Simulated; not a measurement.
# Ge2MoLi4, PBE: a self-consistent calculation at fixed positions

Program: an electronic-structure code (development build), plane waves with its own PAW datasets. The cell is a known structure type with other elements put in, at an estimated volume. It was generated, and needn't be a real material.

## Input

Lengths are in Å, energies in eV and positions fractional. Keys for the starting density, mixing and convergence are left out.

```yaml
crystal:
  lattice:
    - [4.628269, 0.0, 0.0]
    - [-2.314135, 4.008206, 0.0]
    - [-2.314135, 1.336069, 6.336536]
  atoms:
    - { symbol: Ge, position: [0.40695, 0.59305, 0.22085] }
    - { symbol: Ge, position: [0.26645, 0.73355, 0.79935] }
    - { symbol: Mo, position: [0.1244, 0.8756, 0.3732] }
    - { symbol: Li, position: [0.836, 0.164, 0.508] }
    - { symbol: Li, position: [0.7006, 0.2994, 0.1018] }
    - { symbol: Li, position: [0.9967, 0.0033, 0.9901] }
    - { symbol: Li, position: [0.541, 0.459, 0.623] }
kpoints:
  mp_grid: { grid: [5, 5, 3], shift: [0.0, 0.0, 0.0] }
magnetization:
  spin_polarized: false
scf:
  occupations: { method: fermi_dirac }
  lower_state_search: "off"
hamiltonian:
  pseudopotentials: { kind: paw }
  xc: pbe
basis:
  ecutwfc: 420
```

## Result

- Free energy: -14364.4838 eV per cell, -2052.0691 eV per atom (its zero depends on the PAW datasets)
- Energy extrapolated to zero smearing: -14364.3992 eV per cell
- Valence electrons: 54
- k-points at the start of the run: 24
- Spin: not polarised

Electrons near each atom are the smooth valence density's integral over a sphere (radii in Å: Ge 1.40, Mo 1.40, Li 1.40). The spheres may overlap, only waves up to 11 Å⁻¹ are summed, and the values aren't ionic charges.

| Atom | Electrons |
|---|---|
| Ge 1 | 12.90 |
| Ge 2 | 12.80 |
| Mo 3 | 12.44 |
| Li 4 | 2.76 |
| Li 5 | 2.69 |
| Li 6 | 2.82 |
| Li 7 | 2.76 |

Long-wave Fourier components of the smooth valence density, as its integral over the cell times exp(-iG·r), in electrons:

| h k l | d, Å | Re | Im |
|---|---|---|---|
| 0 0 1 | 6.337 | -2.10 | -8.52 |
| 0 1 0 | 3.922 | -2.94 | 19.5 |
| 1 0 0 | 3.922 | -2.94 | -19.5 |
| 1 -1 -1 | 3.922 | -2.95 | 19.5 |
| 0 1 1 | 3.693 | -5.02 | 2.47 |
| 1 0 -1 | 3.693 | -5.02 | -2.47 |
| 1 -1 0 | 3.693 | -5.01 | 2.47 |
| 0 0 2 | 3.168 | -13.3 | 6.51 |
| 1 0 1 | 3.064 | -3.22 | 1.72 |
| 0 1 -1 | 3.064 | -3.22 | -1.72 |
| 1 -1 -2 | 3.064 | -3.22 | -1.72 |
| 0 1 2 | 2.758 | -0.36 | -4.82 |
| 1 0 -2 | 2.758 | -0.36 | 4.82 |
| 1 -1 1 | 2.758 | -0.36 | -4.81 |

This state isn't known to be the ground state.
